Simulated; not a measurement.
# Ca4Ga4Pt4, LDA: a self-consistent calculation at fixed positions

Program: an electronic-structure code (development build), plane waves with its own PAW datasets. The cell is strained, with displaced atoms. It was generated, and needn't be a real material.

## Input

Lengths are in Å, energies in eV and positions fractional. Keys for the starting density, mixing and convergence are left out.

```yaml
crystal:
  lattice:
    - [7.050721, -0.044788, -0.024875]
    - [-0.027612, 4.464925, 0.019581]
    - [-0.026298, 0.033577, 7.541926]
  atoms:
    - { symbol: Ca, position: [0.989463, 0.236997, 0.723899] }
    - { symbol: Ca, position: [0.5104, 0.742264, 0.167277] }
    - { symbol: Ca, position: [0.500192, 0.248239, 0.826733] }
    - { symbol: Ca, position: [0.002716, 0.736482, 0.286896] }
    - { symbol: Ga, position: [0.177986, 0.301986, 0.067051] }
    - { symbol: Ga, position: [0.329092, 0.763496, 0.564249] }
    - { symbol: Ga, position: [0.680026, 0.286588, 0.418736] }
    - { symbol: Ga, position: [0.798313, 0.719836, 0.903999] }
    - { symbol: Pt, position: [0.296178, 0.206235, 0.39823] }
    - { symbol: Pt, position: [0.192768, 0.749387, 0.93077] }
    - { symbol: Pt, position: [0.781402, 0.276015, 0.112436] }
    - { symbol: Pt, position: [0.67494, 0.757718, 0.58269] }
kpoints:
  mp_grid: { grid: [3, 4, 3], shift: [0.5, 0.5, 0.5] }
magnetization:
  spin_polarized: false
scf:
  occupations: { method: fermi_dirac }
  lower_state_search: "off"
hamiltonian:
  pseudopotentials: { kind: paw }
  xc: lda
basis:
  ecutwfc: 420
```

## Result

- Free energy: -70908.0175 eV per cell, -5909.0015 eV per atom (its zero depends on the PAW datasets)
- Energy extrapolated to zero smearing: -70907.9065 eV per cell
- Valence electrons: 164
- k-points at the start of the run: 18
- Spin: not polarised

Electrons near each atom are the smooth valence density's integral over a sphere (radii in Å: Ca 1.40, Ga 1.40, Pt 1.40). The spheres may overlap, only waves up to 11 Å⁻¹ are summed, and the values aren't ionic charges.

| Atom | Electrons |
|---|---|
| Ca 1 | 8.50 |
| Ca 2 | 8.62 |
| Ca 3 | 8.56 |
| Ca 4 | 8.57 |
| Ga 5 | 12.46 |
| Ga 6 | 12.26 |
| Ga 7 | 12.30 |
| Ga 8 | 12.20 |
| Pt 9 | 17.02 |
| Pt 10 | 17.13 |
| Pt 11 | 17.10 |
| Pt 12 | 17.07 |

Long-wave Fourier components of the smooth valence density, as the integral over the cell of the density times exp(-iG·r), in electrons:

| h k l | d, Å | Re | Im |
|---|---|---|---|
| 0 0 1 | 7.542 | 4.33 | -4.43 |
| 1 0 0 | 7.050 | -5.16 | 1.61 |
| 1 0 -1 | 5.168 | 23.6 | -1.14 |
| 1 0 1 | 5.133 | 20.9 | -2.05 |
| 0 1 0 | 4.465 | -5.17 | 1.35 |
| 0 1 1 | 3.857 | -30.2 | 2.09 |
| 0 1 -1 | 3.827 | 13.0 | -3.34 |
| 1 -1 0 | 3.793 | -3.92 | -4.56 |
| 0 0 2 | 3.771 | 23.9 | 2.14 |
| 1 1 0 | 3.751 | -1.88 | -8.66 |
| 2 0 0 | 3.525 | -39.2 | -8.43 |
| 1 -1 -1 | 3.404 | -3.06 | -3.30 |
| 1 -1 1 | 3.374 | -13.4 | 5.68 |
| 1 1 1 | 3.363 | 6.56 | 4.65 |

This state isn't known to be the ground state.
